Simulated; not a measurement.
# RhF6O2Cl, PBE: a self-consistent calculation at fixed positions

Program: an electronic-structure code (development build), plane waves with its own PAW datasets. The cell is a crystal's, with a point defect. It was generated, and needn't be a real material.

## Input

Lengths are in Å, energies in eV and positions fractional. Keys for the starting density, mixing and convergence are left out.

```yaml
crystal:
  lattice:
    - [5.346759, 0.028611, 0.027755]
    - [1.16969, 5.385891, -0.049972]
    - [0.065777, 1.04256, 5.434741]
  atoms:
    - { symbol: Rh, position: [0.984577, 0.999269, 0.001696] }
    - { symbol: F, position: [0.082273, 0.242934, 0.67967] }
    - { symbol: F, position: [0.908845, 0.770799, 0.298793] }
    - { symbol: O, position: [0.52648, 0.569063, 0.555177] }
    - { symbol: O, position: [0.48095, 0.408202, 0.455482] }
    - { symbol: F, position: [0.224925, 0.703316, 0.910839] }
    - { symbol: F, position: [0.766341, 0.308666, 0.112317] }
    - { symbol: F, position: [0.299995, 0.055151, 0.20428] }
    - { symbol: F, position: [0.695722, 0.936291, 0.790601] }
    - { symbol: Cl, position: [0.561531, 0.982959, 0.468231] }
kpoints:
  mp_grid: { grid: [4, 4, 4], shift: [0.0, 0.0, 0.0] }
magnetization:
  spin_polarized: false
scf:
  occupations: { method: fermi_dirac }
  lower_state_search: "off"
hamiltonian:
  pseudopotentials: { kind: paw }
  xc: pbe
total_charge: 1
basis:
  ecutwfc: 420
```

## Result

- Free energy: -13452.4259 eV per cell, -1345.2426 eV per atom (its zero depends on the PAW datasets)
- Energy extrapolated to zero smearing: -13452.2317 eV per cell
- Valence electrons: 77
- k-points at the start of the run: 36
- Spin: not polarised

Electrons near each atom are the smooth valence density's integral over a sphere (radii in Å: Rh 1.40, F 0.96, O 0.95, Cl 1.28). The spheres may overlap, only waves up to 11 Å⁻¹ are summed, and the values aren't ionic charges.

| Atom | Electrons |
|---|---|
| Rh 1 | 15.91 |
| F 2 | 6.48 |
| F 3 | 6.54 |
| O 4 | 5.83 |
| O 5 | 5.83 |
| F 6 | 6.52 |
| F 7 | 6.51 |
| F 8 | 6.54 |
| F 9 | 6.57 |
| Cl 10 | 5.91 |

Long-wave Fourier components of the smooth valence density, as its integral over the cell times exp(-iG·r), in electrons:

| h k l | d, Å | Re | Im |
|---|---|---|---|
| 0 0 1 | 5.445 | 8.15 | -1.87 |
| 0 1 0 | 5.294 | 18.9 | 0.33 |
| 1 0 0 | 5.218 | 7.40 | 3.74 |
| 1 1 0 | 4.202 | 13.7 | 2.47 |
| 0 1 1 | 4.186 | 14.6 | 0.14 |
| 1 0 -1 | 3.808 | 19.2 | -1.14 |
| 1 0 1 | 3.728 | 22.6 | -0.69 |
| 1 1 1 | 3.546 | 16.8 | 0.26 |
| 0 1 -1 | 3.497 | 15.7 | 2.92 |
| 1 -1 0 | 3.368 | 12.2 | 1.74 |
| 1 1 -1 | 3.143 | 15.2 | 0.51 |
| 1 -1 -1 | 3.042 | 15.5 | -1.90 |
| 0 0 2 | 2.722 | 5.31 | -1.25 |
| 1 -1 1 | 2.714 | -23.8 | -0.40 |

This state isn't known to be the ground state.
